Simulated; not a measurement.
# SiF4, PBE: a self-consistent calculation at fixed positions

Program: an electronic-structure code (development build), plane waves with its own PAW datasets. The cell matches entry 1010134 of the Crystallography Open Database, at 1.025 times its volume per atom.

## Input

Lengths are in Å, energies in eV and positions fractional. Keys for the starting density, mixing and convergence are left out.

```yaml
crystal:
  lattice:
    - [-2.727309, 2.727309, 2.727309]
    - [2.727309, -2.727309, 2.727309]
    - [2.727309, 2.727309, -2.727309]
  atoms:
    - { symbol: Si, position: [0.0, 0.0, 0.0] }
    - { symbol: F, position: [0.344, 0.344, 0.344] }
    - { symbol: F, position: [0.656, 0.0, 0.0] }
    - { symbol: F, position: [0.0, 0.0, 0.656] }
    - { symbol: F, position: [0.0, 0.656, 0.0] }
kpoints:
  mp_grid: { grid: [5, 5, 5], shift: [0.5, 0.5, 0.5] }
magnetization:
  spin_polarized: false
scf:
  occupations: { method: fermi_dirac, width: 0.1462 }
  lower_state_search: "off"
hamiltonian:
  pseudopotentials: { kind: paw }
  xc: pbe
basis:
  ecutwfc: 420
```

## Result

- Free energy: -3873.7302 eV per cell, -774.7460 eV per atom (its zero depends on the PAW datasets)
- Energy extrapolated to zero smearing: -3873.7302 eV per cell
- Valence electrons: 32
- k-points at the start of the run: 10
- Spin: not polarised

Electrons near each atom are the smooth valence density's integral over a sphere (radii in Å: Si 1.40, F 0.96). The spheres may overlap, only waves up to 11 Å⁻¹ are summed, and the values aren't ionic charges.

| Atom | Electrons |
|---|---|
| Si 1 | 7.26 |
| F 2 | 6.76 |
| F 3 | 6.76 |
| F 4 | 6.76 |
| F 5 | 6.76 |

Long-wave Fourier components of the smooth valence density, as its integral over the cell times exp(-iG·r), in electrons:

| h k l | d, Å | Re | Im |
|---|---|---|---|
| 1 0 -1 | 3.857 | 6.78 | 0.00 |
| 1 -1 0 | 3.857 | 6.78 | 0.00 |
| 0 0 1 | 3.857 | 6.78 | 0.00 |
| 0 1 0 | 3.857 | 6.78 | 0.00 |
| 0 1 -1 | 3.857 | 6.78 | 0.00 |
| 1 0 0 | 3.857 | 6.78 | 0.00 |
| 1 -1 -1 | 2.727 | -10.8 | 0.00 |
| 1 1 -1 | 2.727 | -10.8 | 0.00 |
| 1 -1 1 | 2.727 | -10.8 | 0.00 |
| 2 0 -1 | 2.227 | -1.94 | -11.6 |
| 2 -1 -1 | 2.227 | -1.94 | -11.6 |
| 0 1 1 | 2.227 | -1.94 | 11.6 |
| 0 1 -2 | 2.227 | -1.94 | 11.6 |
| 0 2 -1 | 2.227 | -1.94 | -11.6 |

This state isn't known to be the ground state.
